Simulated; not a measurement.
# Au2Ag2Te8, revPBE: a self-consistent calculation at fixed positions

Program: an electronic-structure code (development build), plane waves with its own PAW datasets. The cell matches entry 1509207 of the Crystallography Open Database, at 0.999 times its volume per atom.

## Input

Lengths are in Å, energies in eV and positions fractional. Keys for the starting density, mixing and convergence are left out.

```yaml
crystal:
  lattice:
    - [8.9481636, 0.0, 0.0]
    - [0.0, 4.47708119, 0.0]
    - [-12.02453225, 0.0, 8.31066444]
  atoms:
    - { symbol: Au, position: [0.0, 0.0, 0.0] }
    - { symbol: Au, position: [0.0, 0.0, 0.5] }
    - { symbol: Ag, position: [0.0, 0.5182, 0.25] }
    - { symbol: Ag, position: [0.0, 0.4818, 0.75] }
    - { symbol: Te, position: [0.2992, 0.0278, 0.0003] }
    - { symbol: Te, position: [0.7008, 0.0278, 0.4997] }
    - { symbol: Te, position: [0.7008, 0.9722, 0.9997] }
    - { symbol: Te, position: [0.2992, 0.9722, 0.5003] }
    - { symbol: Te, position: [0.2821, 0.4045, 0.2366] }
    - { symbol: Te, position: [0.7179, 0.4045, 0.2634] }
    - { symbol: Te, position: [0.7179, 0.5955, 0.7634] }
    - { symbol: Te, position: [0.2821, 0.5955, 0.7366] }
kpoints:
  mp_grid: { grid: [4, 4, 2], shift: [0.0, 0.0, 0.5] }
magnetization:
  spin_polarized: true
scf:
  occupations: { method: fermi_dirac }
hamiltonian:
  pseudopotentials: { kind: paw }
  xc: revpbe
basis:
  ecutwfc: 420
```

## Result

- Free energy: -97402.0134 eV per cell, -8116.8344 eV per atom (its zero depends on the PAW datasets)
- Energy extrapolated to zero smearing: -97401.9778 eV per cell
- Valence electrons: 204
- k-points at the start of the run: 12
- Spin: collinear, with every site's spin moment under 0.01 μB

Electrons near each atom are the smooth valence density's integral over a sphere (radii in Å: Au 1.40, Ag 1.40, Te 1.40). The spheres may overlap, only waves up to 11 Å⁻¹ are summed, and the values aren't ionic charges.

| Atom | Electrons |
|---|---|
| Au 1 | 17.93 |
| Au 2 | 17.93 |
| Ag 3 | 18.06 |
| Ag 4 | 18.06 |
| Te 5 | 14.06 |
| Te 6 | 14.06 |
| Te 7 | 14.06 |
| Te 8 | 14.06 |
| Te 9 | 14.08 |
| Te 10 | 14.08 |
| Te 11 | 14.08 |
| Te 12 | 14.08 |

Long-wave Fourier components of the smooth valence density, as its integral over the cell times exp(-iG·r), in electrons:

| h k l | d, Å | Re | Im |
|---|---|---|---|
| 1 0 -2 | 7.308 | 3.05 | 0.00 |
| 1 0 0 | 5.088 | 38.1 | 0.00 |
| 0 1 0 | 4.477 | 6.87 | 0.00 |
| 2 0 -2 | 4.196 | -0.19 | 0.00 |
| 0 0 2 | 4.155 | -0.62 | 0.00 |
| 1 1 -1 | 3.950 | -18.1 | 0.00 |
| 1 -1 -1 | 3.950 | 18.1 | 0.00 |
| 0 1 1 | 3.942 | -22.1 | 0.00 |
| 0 1 -1 | 3.942 | 22.1 | 0.00 |
| 1 1 -2 | 3.818 | 30.2 | 0.00 |
| 1 -1 -2 | 3.818 | 30.2 | 0.00 |
| 2 0 -4 | 3.654 | -12.0 | 0.00 |
| 1 1 0 | 3.361 | -6.89 | 0.00 |
| 1 -1 0 | 3.361 | -6.89 | 0.00 |

This state isn't known to be the ground state.
